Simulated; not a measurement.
# Co2Au2F10, PBE: a self-consistent calculation at fixed positions

Program: an electronic-structure code (development build), plane waves with its own PAW datasets. The cell is a known structure type with other elements put in, then strained and with its atoms displaced. It was generated, and needn't be a real material.

## Input

Lengths are in Å, energies in eV and positions fractional. Keys for the starting density, mixing and convergence are left out.

```yaml
crystal:
  lattice:
    - [3.601503, 3.815208, -0.053449]
    - [3.657927, -3.869013, 0.010569]
    - [3.330954, 0.032411, -6.972344]
  atoms:
    - { symbol: Co, position: [0.9608, 0.01807, 0.002621] }
    - { symbol: Co, position: [0.024366, 0.981285, 0.488636] }
    - { symbol: Au, position: [0.513011, 0.489552, 0.982996] }
    - { symbol: Au, position: [0.453072, 0.482634, 0.508563] }
    - { symbol: F, position: [0.973103, 0.043614, 0.758902] }
    - { symbol: F, position: [0.057255, 0.942899, 0.270063] }
    - { symbol: F, position: [0.331855, 0.2628, 0.395596] }
    - { symbol: F, position: [0.698457, 0.675509, 0.165672] }
    - { symbol: F, position: [0.692679, 0.698434, 0.632953] }
    - { symbol: F, position: [0.264394, 0.317696, 0.848656] }
    - { symbol: F, position: [0.197649, 0.721004, 0.549098] }
    - { symbol: F, position: [0.247434, 0.773994, 0.964579] }
    - { symbol: F, position: [0.832574, 0.277776, 0.443987] }
    - { symbol: F, position: [0.73583, 0.178514, 0.04464] }
kpoints:
  mp_grid: { grid: [4, 4, 3], shift: [0.0, 0.5, 0.0] }
magnetization:
  spin_polarized: false
scf:
  occupations: { method: fermi_dirac }
  lower_state_search: "off"
hamiltonian:
  pseudopotentials: { kind: paw }
  xc: pbe
basis:
  ecutwfc: 420
```

## Result

- Free energy: -44621.1368 eV per cell, -3187.2241 eV per atom (its zero depends on the PAW datasets)
- Energy extrapolated to zero smearing: -44620.9500 eV per cell
- Valence electrons: 142
- k-points at the start of the run: 24
- Spin: not polarised

Electrons near each atom are the smooth valence density's integral over a sphere (radii in Å: Co 1.39, Au 1.40, F 0.96). The spheres may overlap, only waves up to 11 Å⁻¹ are summed, and the values aren't ionic charges.

| Atom | Electrons |
|---|---|
| Co 1 | 18.45 |
| Co 2 | 17.84 |
| Au 3 | 17.57 |
| Au 4 | 18.02 |
| F 5 | 6.69 |
| F 6 | 6.72 |
| F 7 | 6.78 |
| F 8 | 6.62 |
| F 9 | 6.63 |
| F 10 | 6.65 |
| F 11 | 6.82 |
| F 12 | 6.66 |
| F 13 | 6.64 |
| F 14 | 6.98 |

Long-wave Fourier components of the smooth valence density, as its integral over the cell times exp(-iG·r), in electrons:

| h k l | d, Å | Re | Im |
|---|---|---|---|
| 0 0 1 | 6.952 | -2.68 | 1.32 |
| 0 1 0 | 5.027 | 3.90 | -1.91 |
| 1 0 0 | 4.926 | 7.74 | -3.46 |
| 0 1 1 | 4.900 | 2.59 | -6.75 |
| 1 0 1 | 4.877 | 2.18 | 9.74 |
| 1 -1 0 | 3.841 | 62.8 | 1.35 |
| 1 1 1 | 3.627 | 1.75 | -1.04 |
| 0 1 -1 | 3.561 | 5.12 | 2.48 |
| 1 0 -1 | 3.498 | -9.29 | 12.1 |
| 0 0 2 | 3.476 | 55.7 | 5.01 |
| 1 0 2 | 3.445 | 13.5 | -0.53 |
| 0 1 2 | 3.428 | 14.9 | -1.85 |
| 1 -1 1 | 3.386 | -11.1 | 9.66 |
| 1 -1 -1 | 3.339 | 5.82 | 4.09 |

This state isn't known to be the ground state.
